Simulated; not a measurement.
# Sr2Fe2O4, r2SCAN: a self-consistent calculation at fixed positions

Program: an electronic-structure code (development build), plane waves with its own PAW datasets. The cell matches entry 4124111 of the Crystallography Open Database, at 1.022 times its volume per atom.

## Input

Lengths are in Å, energies in eV and positions fractional. Keys for the starting density, mixing and convergence are left out.

```yaml
crystal:
  lattice:
    - [4.02011046, 0.0, 3.50009397]
    - [0.0, 4.02011046, 0.0]
    - [4.02011046, 0.0, -3.50009397]
  atoms:
    - { symbol: Sr, position: [0.0, 0.5, 0.5], spin: 0.0 }
    - { symbol: Sr, position: [0.5, 0.5, 0.0], spin: 0.0 }
    - { symbol: Fe, position: [0.0, 0.0, 0.0], spin: 4.0 }
    - { symbol: Fe, position: [0.5, 0.0, 0.5], spin: -4.0 }
    - { symbol: O, position: [0.25, 0.0, 0.25], spin: 0.0 }
    - { symbol: O, position: [0.75, 0.0, 0.75], spin: 0.0 }
    - { symbol: O, position: [0.0, 0.5, 0.0], spin: 0.0 }
    - { symbol: O, position: [0.5, 0.5, 0.5], spin: 0.0 }
kpoints:
  mp_grid: { grid: [4, 5, 4], shift: [0.5, 0.5, 0.5] }
magnetization:
  spin_polarized: true
scf:
  occupations: { method: gaussian, width: 0.0516 }
hamiltonian:
  pseudopotentials: { kind: paw }
  xc: r2scan
basis:
  ecutwfc: 500
```

## Result

- Free energy: -18363.6756 eV per cell, -2295.4594 eV per atom (its zero depends on the PAW datasets)
- Energy extrapolated to zero smearing: -18363.6756 eV per cell
- Valence electrons: 76
- k-points at the start of the run: 18
- Spin: collinear
- Total spin moment of the cell: about 0.0 μB

Electrons near each atom are the smooth valence density's integral over a sphere (radii in Å: Sr 1.40, Fe 1.40, O 0.95). The spheres may overlap, only waves up to 11 Å⁻¹ are summed, and the values aren't ionic charges. The spin moments are the program's own, from other spheres that don't overlap.

| Atom | Electrons | Spin moment, μB |
|---|---|---|
| Sr 1 | 8.09 | 0.00 |
| Sr 2 | 8.09 | 0.00 |
| Fe 3 | 15.62 | 3.37 |
| Fe 4 | 15.62 | -3.37 |
| O 5 | 5.71 | 0.00 |
| O 6 | 5.71 | 0.00 |
| O 7 | 5.72 | 0.17 |
| O 8 | 5.72 | -0.17 |

Long-wave Fourier components of the smooth valence density, as its integral over the cell times exp(-iG·r), in electrons:

| h k l | d, Å | Re | Im |
|---|---|---|---|
| 0 1 0 | 4.020 | 13.3 | 0.00 |
| 1 0 1 | 4.020 | 13.3 | 0.00 |
| 1 0 -1 | 3.500 | 33.2 | 0.00 |
| 1 1 1 | 2.843 | 13.1 | 0.00 |
| 1 -1 1 | 2.843 | 13.1 | 0.00 |
| 0 0 2 | 2.640 | 28.7 | 0.00 |
| 1 1 -1 | 2.640 | 28.7 | 0.00 |
| 1 -1 -1 | 2.640 | 28.7 | 0.00 |
| 2 0 0 | 2.640 | 28.7 | 0.00 |
| 0 1 2 | 2.207 | -1.26 | 0.00 |
| 0 1 -2 | 2.207 | -1.26 | 0.00 |
| 2 1 0 | 2.207 | -1.26 | 0.00 |
| 2 -1 0 | 2.207 | -1.26 | 0.00 |
| 0 2 0 | 2.010 | 34.1 | 0.00 |

This state isn't known to be the ground state.
